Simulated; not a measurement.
# AgFMn3, a composed functional: a self-consistent calculation at fixed positions

Program: an electronic-structure code (development build), plane waves with its own PAW datasets. The cell is a known structure type with other elements put in, at an estimated volume. It was generated, and needn't be a real material.

## Input

Lengths are in Å, energies in eV and positions fractional. Keys for the starting density, mixing and convergence are left out.

```yaml
crystal:
  lattice:
    - [4.124557, 0.0, 0.0]
    - [0.0, 4.124557, 0.0]
    - [0.0, 0.0, 4.124557]
  atoms:
    - { symbol: Ag, position: [0.0, 0.0, 0.0], spin: 0.0 }
    - { symbol: F, position: [0.5, 0.5, 0.5], spin: 0.0 }
    - { symbol: Mn, position: [0.0, 0.5, 0.5], spin: 4.5 }
    - { symbol: Mn, position: [0.5, 0.0, 0.5], spin: 4.5 }
    - { symbol: Mn, position: [0.5, 0.5, 0.0], spin: 4.5 }
kpoints:
  mp_grid: { grid: [3, 3, 3], shift: [0, 0, 0] }
magnetization:
  spin_polarized: true
scf:
  occupations: { method: cold, width: 0.0223 }
hamiltonian:
  pseudopotentials: { kind: paw }
  xc:
    exchange: pbe
    correlation: pbe
    exx: { coeff: 0.242, omega: 0.242 }
basis:
  ecutwfc: 420
```

## Result

The hybrid ran on the mesh above. Its free energy and density were then corrected to a 5×5×5 mesh, by adding the change that a PBE run showed between the two meshes.

- Free energy: -20094.4541 eV per cell, -4018.8908 eV per atom (its zero depends on the PAW datasets)
- Valence electrons: 71
- Spin: collinear
- Total spin moment of the cell: about 4.1 μB

Electrons near each atom are the smooth valence density's integral over a sphere (radii in Å: Ag 1.40, F 0.96, Mn 1.40). The spheres may overlap, only waves up to 11 Å⁻¹ are summed, and the values aren't ionic charges. The spin moments are the program's own, from other spheres that don't overlap.

| Atom | Electrons | Spin moment, μB |
|---|---|---|
| Ag 1 | 18.24 | -0.01 |
| F 2 | 6.92 | 0.07 |
| Mn 3 | 14.20 | -3.99 |
| Mn 4 | 14.24 | 3.90 |
| Mn 5 | 14.24 | 3.90 |

Long-wave Fourier components of the smooth valence density, as its integral over the cell times exp(-iG·r), in electrons:

| h k l | d, Å | Re | Im |
|---|---|---|---|
| 0 0 1 | 4.125 | -2.73 | 0.00 |
| 0 1 0 | 4.125 | -2.73 | 0.00 |
| 1 0 0 | 4.125 | -2.81 | 0.00 |
| 0 1 1 | 2.917 | 7.37 | 0.00 |
| 0 1 -1 | 2.917 | 7.37 | 0.00 |
| 1 0 1 | 2.917 | 7.40 | 0.00 |
| 1 0 -1 | 2.917 | 7.40 | 0.00 |
| 1 1 0 | 2.917 | 7.40 | 0.00 |
| 1 -1 0 | 2.917 | 7.40 | 0.00 |
| 1 1 1 | 2.381 | 31.9 | 0.00 |
| 1 1 -1 | 2.381 | 31.9 | 0.00 |
| 1 -1 1 | 2.381 | 31.9 | 0.00 |
| 1 -1 -1 | 2.381 | 31.9 | 0.00 |
| 0 0 2 | 2.062 | 36.2 | 0.00 |

This state isn't known to be the ground state.
